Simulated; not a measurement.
# Sn2S2Re3, a composed functional: a self-consistent calculation at fixed positions

Program: an electronic-structure code (development build), plane waves with its own PAW datasets. The cell is a known structure type with other elements put in, at an estimated volume. It was generated, and needn't be a real material.

## Input

Lengths are in Å, energies in eV and positions fractional. Keys for the starting density, mixing and convergence are left out.

```yaml
crystal:
  lattice:
    - [5.51763578, 0.0, 0.0]
    - [2.70191599, 4.81081923, 0.0]
    - [2.70191599, 1.58139909, 4.54347305]
  atoms:
    - { symbol: Sn, position: [0.5, 0.5, 0.5] }
    - { symbol: S, position: [0.215, 0.215, 0.215] }
    - { symbol: S, position: [0.785, 0.785, 0.785] }
    - { symbol: Sn, position: [0.0, 0.0, 0.0] }
    - { symbol: Re, position: [0.0, 0.5, 0.5] }
    - { symbol: Re, position: [0.5, 0.0, 0.5] }
    - { symbol: Re, position: [0.5, 0.5, 0.0] }
kpoints:
  mp_grid: { grid: [4, 4, 4], shift: [0.0, 0.0, 0.0] }
magnetization:
  spin_polarized: false
scf:
  occupations: { method: fermi_dirac }
  lower_state_search: "off"
hamiltonian:
  pseudopotentials: { kind: paw }
  xc:
    exchange: { pbe: { weight: 1.0, kappa: 1.286, mu: 0.1715 } }
    correlation: lyp
basis:
  ecutwfc: 420
```

## Result

- Free energy: -46122.2764 eV per cell, -6588.8966 eV per atom (its zero depends on the PAW datasets)
- Energy extrapolated to zero smearing: -46122.1501 eV per cell
- Valence electrons: 85
- k-points at the start of the run: 13
- Spin: not polarised

Electrons near each atom are the smooth valence density's integral over a sphere (radii in Å: Sn 1.40, S 1.32, Re 1.40). The spheres may overlap, only waves up to 11 Å⁻¹ are summed, and the values aren't ionic charges.

| Atom | Electrons |
|---|---|
| Sn 1 | 12.49 |
| S 2 | 5.93 |
| S 3 | 5.93 |
| Sn 4 | 12.47 |
| Re 5 | 14.12 |
| Re 6 | 14.12 |
| Re 7 | 14.12 |

Long-wave Fourier components of the smooth valence density, as its integral over the cell times exp(-iG·r), in electrons:

| h k l | d, Å | Re | Im |
|---|---|---|---|
| 0 0 1 | 4.543 | -9.56 | 0.00 |
| 0 1 0 | 4.543 | -9.56 | 0.00 |
| 1 0 0 | 4.543 | -9.56 | 0.00 |
| 1 1 1 | 4.482 | 28.8 | 0.00 |
| 1 0 1 | 3.921 | 2.70 | 0.00 |
| 0 1 1 | 3.921 | 2.70 | 0.00 |
| 1 1 0 | 3.921 | 2.70 | 0.00 |
| 0 1 -1 | 2.787 | 12.1 | 0.00 |
| 1 0 -1 | 2.787 | 12.1 | 0.00 |
| 1 -1 0 | 2.787 | 12.1 | 0.00 |
| 1 1 2 | 2.759 | 10.4 | 0.00 |
| 1 2 1 | 2.759 | 10.4 | 0.00 |
| 2 1 1 | 2.759 | 10.4 | 0.00 |
| 1 -1 1 | 2.376 | 19.0 | 0.00 |

This state isn't known to be the ground state.
